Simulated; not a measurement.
# GdPd, PBE: a self-consistent calculation at fixed positions

Program: an electronic-structure code (development build), plane waves with its own PAW datasets. The cell is a known structure type with other elements put in, then strained and with its atoms displaced. It was generated, and needn't be a real material.

## Input

Lengths are in Å, energies in eV and positions fractional. Keys for the starting density, mixing and convergence are left out.

```yaml
crystal:
  lattice:
    - [-0.027189, 2.898789, 2.84634]
    - [2.766168, 0.098691, 2.72046]
    - [2.872663, 2.879404, -0.007804]
  atoms:
    - { symbol: Gd, position: [0.016145, 0.004625, 0.982236] }
    - { symbol: Pd, position: [0.504093, 0.489961, 0.515021] }
kpoints:
  mp_grid: { grid: [5, 6, 6], shift: [0.0, 0.5, 0.5] }
magnetization:
  spin_polarized: false
scf:
  occupations: { method: fermi_dirac }
  lower_state_search: "off"
hamiltonian:
  pseudopotentials: { kind: paw }
  xc: pbe
basis:
  ecutwfc: 420
```

## Result

- Free energy: -16299.2524 eV per cell, -8149.6262 eV per atom (its zero depends on the PAW datasets)
- Energy extrapolated to zero smearing: -16298.8333 eV per cell
- Valence electrons: 36
- k-points at the start of the run: 90
- Spin: not polarised

Electrons near each atom are the smooth valence density's integral over a sphere (radii in Å: Gd 1.40, Pd 1.40). The spheres may overlap, only waves up to 11 Å⁻¹ are summed, and the values aren't ionic charges.

| Atom | Electrons |
|---|---|
| Gd 1 | 15.99 |
| Pd 2 | 17.44 |

Long-wave Fourier components of the smooth valence density, as its integral over the cell times exp(-iG·r), in electrons:

| h k l | d, Å | Re | Im |
|---|---|---|---|
| 1 0 0 | 3.322 | -1.22 | -0.84 |
| 0 0 1 | 3.290 | -1.17 | 2.45 |
| 1 1 1 | 3.278 | -1.14 | 0.50 |
| 0 1 0 | 3.128 | -1.11 | -1.08 |
| 1 0 1 | 2.837 | 21.1 | -1.23 |
| 0 1 1 | 2.830 | 21.1 | 0.47 |
| 1 1 0 | 2.783 | 20.7 | -0.87 |
| 1 0 -1 | 2.034 | 14.2 | -0.91 |
| 1 1 2 | 2.034 | 14.2 | -0.52 |
| 2 1 1 | 2.031 | 14.2 | -1.43 |
| 1 -1 0 | 1.975 | 13.7 | -1.11 |
| 0 1 -1 | 1.945 | 13.2 | 0.23 |
| 1 2 1 | 1.938 | 13.3 | -0.26 |
| 0 1 2 | 1.735 | -0.67 | 1.73 |

This state isn't known to be the ground state.
